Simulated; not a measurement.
# Bi4Mn4O12, PBE +U: a self-consistent calculation at fixed positions

Program: an electronic-structure code (development build), plane waves with its own PAW datasets. The cell is a known structure type with other elements put in, at an estimated volume. It was generated, and needn't be a real material.

## Input

Lengths are in Å, energies in eV and positions fractional. Keys for the starting density, mixing and convergence are left out.

```yaml
crystal:
  lattice:
    - [2.78094101, 4.81674208, 0.0]
    - [-5.56188203, 6.42232244, 4.60924808]
    - [2.78094101, 1.60558036, 4.60924808]
  atoms:
    - { symbol: Bi, position: [0.0, 0.0, 0.0] }
    - { symbol: Bi, position: [0.5, 0.5, 0.5] }
    - { symbol: Bi, position: [0.25, 0.25, 0.25] }
    - { symbol: Bi, position: [0.75, 0.75, 0.75] }
    - { symbol: Mn, position: [0.1688, 0.6104, 0.052], spin: 4.5 }
    - { symbol: Mn, position: [0.6688, 0.1104, 0.552], spin: 4.5 }
    - { symbol: Mn, position: [0.4188, 0.8604, 0.302], spin: -4.5 }
    - { symbol: Mn, position: [0.9188, 0.3604, 0.802], spin: -4.5 }
    - { symbol: O, position: [0.30415, 0.76155, 0.09355] }
    - { symbol: O, position: [0.80415, 0.26155, 0.59355] }
    - { symbol: O, position: [0.27805, 0.19885, 0.65625] }
    - { symbol: O, position: [0.77805, 0.69885, 0.15625] }
    - { symbol: O, position: [0.13515, 0.46715, 0.38795] }
    - { symbol: O, position: [0.63515, 0.96715, 0.88795] }
    - { symbol: O, position: [0.09075, 0.01155, 0.34355] }
    - { symbol: O, position: [0.59075, 0.51155, 0.84355] }
    - { symbol: O, position: [0.11685, 0.44885, 0.90625] }
    - { symbol: O, position: [0.61685, 0.94885, 0.40625] }
    - { symbol: O, position: [0.25975, 0.71715, 0.63795] }
    - { symbol: O, position: [0.75975, 0.21715, 0.13795] }
kpoints:
  mp_grid: { grid: [4, 2, 4], shift: [0.0, 0.5, 0.0] }
magnetization:
  spin_polarized: true
scf:
  occupations: { method: methfessel_paxton, width: 0.0811 }
hamiltonian:
  pseudopotentials: { kind: paw }
  xc: pbe
  hubbard: { projectors: atomic, sites: [{ species: Mn, l: d, u_eff: 3.44 }] }
basis:
  ecutwfc: 420
```

## Result

- Free energy: -71981.4771 eV per cell, -3599.0739 eV per atom (its zero depends on the PAW datasets)
- Energy extrapolated to zero smearing: -71981.4782 eV per cell
- Valence electrons: 192
- k-points at the start of the run: 16
- Spin: collinear
- Total spin moment of the cell: about -16.1 μB

Electrons near each atom are the smooth valence density's integral over a sphere (radii in Å: Bi 1.40, Mn 1.40, O 0.95). The spheres may overlap, only waves up to 11 Å⁻¹ are summed, and the values aren't ionic charges. The spin moments are the program's own, from other spheres that don't overlap.

| Atom | Electrons | Spin moment, μB |
|---|---|---|
| Bi 1 | 12.69 | -0.01 |
| Bi 2 | 12.69 | -0.01 |
| Bi 3 | 12.69 | -0.01 |
| Bi 4 | 12.69 | -0.01 |
| Mn 5 | 14.94 | -3.46 |
| Mn 6 | 14.94 | -3.46 |
| Mn 7 | 14.94 | -3.46 |
| Mn 8 | 14.94 | -3.46 |
| O 9 | 5.69 | 0.04 |
| O 10 | 5.69 | 0.04 |
| O 11 | 5.69 | 0.04 |
| O 12 | 5.69 | 0.04 |
| O 13 | 5.69 | 0.04 |
| O 14 | 5.69 | 0.04 |
| O 15 | 5.69 | 0.04 |
| O 16 | 5.69 | 0.04 |
| O 17 | 5.69 | 0.04 |
| O 18 | 5.69 | 0.04 |
| O 19 | 5.69 | 0.04 |
| O 20 | 5.69 | 0.04 |

Long-wave Fourier components of the smooth valence density, as the integral over the cell of the density times exp(-iG·r), in electrons:

| h k l | d, Å | Re | Im |
|---|---|---|---|
| 1 2 1 | 3.952 | -16.0 | -30.2 |
| 0 1 -1 | 3.952 | -16.0 | 30.2 |
| 1 -1 0 | 3.952 | -16.0 | 30.2 |
| 1 0 -1 | 2.808 | 49.9 | -14.2 |
| 0 3 1 | 2.808 | 50.0 | 14.2 |
| 1 1 2 | 2.808 | 49.9 | 14.2 |
| 1 3 0 | 2.781 | 48.9 | 0.00 |
| 2 1 1 | 2.781 | 48.9 | 0.00 |
| 1 -2 1 | 2.781 | 48.9 | 0.00 |
| 1 2 -1 | 2.381 | 17.4 | 13.4 |
| 2 0 0 | 2.381 | -17.4 | -13.4 |
| 1 4 1 | 2.381 | -17.4 | 13.4 |
| 2 2 2 | 2.381 | 17.4 | -13.4 |
| 1 -3 0 | 2.381 | 17.4 | 13.4 |

This state isn't known to be the ground state.
